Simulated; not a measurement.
# PbTiO3, PBEsol with spin-orbit coupling: a self-consistent calculation at fixed positions

Program: an electronic-structure code (development build), plane waves with its own PAW datasets. The cell matches entry 2107526 of the Crystallography Open Database, at 1.026 times its volume per atom.

## Input

Lengths are in Å, energies in eV and positions fractional. Keys for the starting density, mixing and convergence are left out.

```yaml
crystal:
  lattice:
    - [3.97684928, 0.0, 0.0]
    - [0.0, 3.97684928, 0.0]
    - [0.0, 0.0, 4.07426621]
  atoms:
    - { symbol: Pb, position: [0.0, 0.0, 0.0] }
    - { symbol: Ti, position: [0.5, 0.5, 0.525], spin: 1, spin_axis: [0.0, 0.0, 1.0] }
    - { symbol: O, position: [0.5, 0.5, 0.072] }
    - { symbol: O, position: [0.5, 0.0, 0.572] }
    - { symbol: O, position: [0.0, 0.5, 0.572] }
kpoints:
  mp_grid: { grid: [5, 5, 5], shift: [0.0, 0.0, 0.5] }
magnetization:
  noncollinear: true
  spin_orbit: true
scf:
  occupations: { method: fermi_dirac }
hamiltonian:
  pseudopotentials: { kind: paw_fr }
  xc: pbesol
basis:
  ecutwfc: 420
```

## Result

- Free energy: -15953.0030 eV per cell, -3190.6006 eV per atom (its zero depends on the PAW datasets)
- Energy extrapolated to zero smearing: -15953.0030 eV per cell
- Valence electrons: 44
- k-points at the start of the run: 20
- Spin: spinor wavefunctions, with every site's spin moment under 0.01 μB

Electrons near each atom are the smooth valence density's integral over a sphere (radii in Å: Pb 1.40, Ti 1.40, O 0.95). The spheres may overlap, only waves up to 11 Å⁻¹ are summed, and the values aren't ionic charges.

| Atom | Electrons |
|---|---|
| Pb 1 | 11.79 |
| Ti 2 | 11.79 |
| O 3 | 5.64 |
| O 4 | 5.65 |
| O 5 | 5.65 |

Long-wave Fourier components of the smooth valence density, as its integral over the cell times exp(-iG·r), in electrons:

| h k l | d, Å | Re | Im |
|---|---|---|---|
| 0 0 1 | 4.074 | -3.72 | 3.58 |
| 0 1 0 | 3.977 | -4.33 | 0.00 |
| 1 0 0 | 3.977 | -4.33 | 0.00 |
| 0 1 1 | 2.846 | 9.92 | 0.82 |
| 0 1 -1 | 2.846 | 9.92 | -0.82 |
| 1 0 1 | 2.846 | 9.92 | 0.82 |
| 1 0 -1 | 2.846 | 9.92 | -0.82 |
| 1 1 0 | 2.812 | 9.43 | 0.00 |
| 1 -1 0 | 2.812 | 9.43 | 0.00 |
| 1 1 1 | 2.314 | 9.54 | -3.88 |
| 1 1 -1 | 2.314 | 9.54 | 3.88 |
| 1 -1 1 | 2.314 | 9.54 | -3.88 |
| 1 -1 -1 | 2.314 | 9.54 | 3.88 |
| 0 0 2 | 2.037 | 14.7 | -8.81 |

This state isn't known to be the ground state.
